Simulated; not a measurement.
# Rh2Te2, a composed functional: a self-consistent calculation at fixed positions

Program: an electronic-structure code (development build), plane waves with its own PAW datasets. The cell is a known structure type with other elements put in, at an estimated volume. It was generated, and needn't be a real material.

## Input

Lengths are in Å, energies in eV and positions fractional. Keys for the starting density, mixing and convergence are left out.

```yaml
crystal:
  lattice:
    - [1.97098958, 3.41385052, 0.0]
    - [-1.97098958, 3.41385052, 0.0]
    - [0.0, 0.0, 5.39007386]
  atoms:
    - { symbol: Rh, position: [0.0, 0.0, 0.0] }
    - { symbol: Rh, position: [0.0, 0.0, 0.5] }
    - { symbol: Te, position: [0.33333, 0.33334, 0.25] }
    - { symbol: Te, position: [0.66666, 0.66667, 0.75] }
kpoints:
  mp_grid: { grid: [5, 5, 4], shift: [0.0, 0.0, 0.0] }
magnetization:
  spin_polarized: false
scf:
  occupations: { method: gaussian, width: 0.2682 }
  lower_state_search: "off"
hamiltonian:
  pseudopotentials: { kind: paw }
  xc: { exchange: rpbe, correlation: pbe }
basis:
  ecutwfc: 420
```

## Result

- Free energy: -26798.8375 eV per cell, -6699.7094 eV per atom (its zero depends on the PAW datasets)
- Energy extrapolated to zero smearing: -26798.7845 eV per cell
- Valence electrons: 66
- k-points at the start of the run: 15
- Spin: not polarised

Electrons near each atom are the smooth valence density's integral over a sphere (radii in Å: Rh 1.40, Te 1.40). The spheres may overlap, only waves up to 11 Å⁻¹ are summed, and the values aren't ionic charges.

| Atom | Electrons |
|---|---|
| Rh 1 | 16.64 |
| Rh 2 | 16.64 |
| Te 3 | 14.33 |
| Te 4 | 14.33 |

Long-wave Fourier components of the smooth valence density, as its integral over the cell times exp(-iG·r), in electrons:

| h k l | d, Å | Re | Im |
|---|---|---|---|
| 0 1 0 | 3.414 | 13.3 | 0.00 |
| 1 0 0 | 3.414 | 13.3 | 0.00 |
| 1 1 0 | 3.414 | 13.3 | 0.00 |
| 0 1 1 | 2.884 | -15.6 | 0.00 |
| 0 1 -1 | 2.884 | 15.6 | 0.00 |
| 1 0 1 | 2.884 | -15.6 | 0.00 |
| 1 0 -1 | 2.884 | 15.6 | 0.00 |
| 1 1 1 | 2.884 | 15.6 | 0.00 |
| 1 1 -1 | 2.884 | -15.6 | 0.00 |
| 0 0 2 | 2.695 | 2.68 | 0.00 |
| 0 1 2 | 2.115 | 21.0 | 0.00 |
| 0 1 -2 | 2.115 | 21.0 | 0.00 |
| 1 0 2 | 2.115 | 21.0 | 0.00 |
| 1 0 -2 | 2.115 | 21.0 | 0.00 |

This state isn't known to be the ground state.
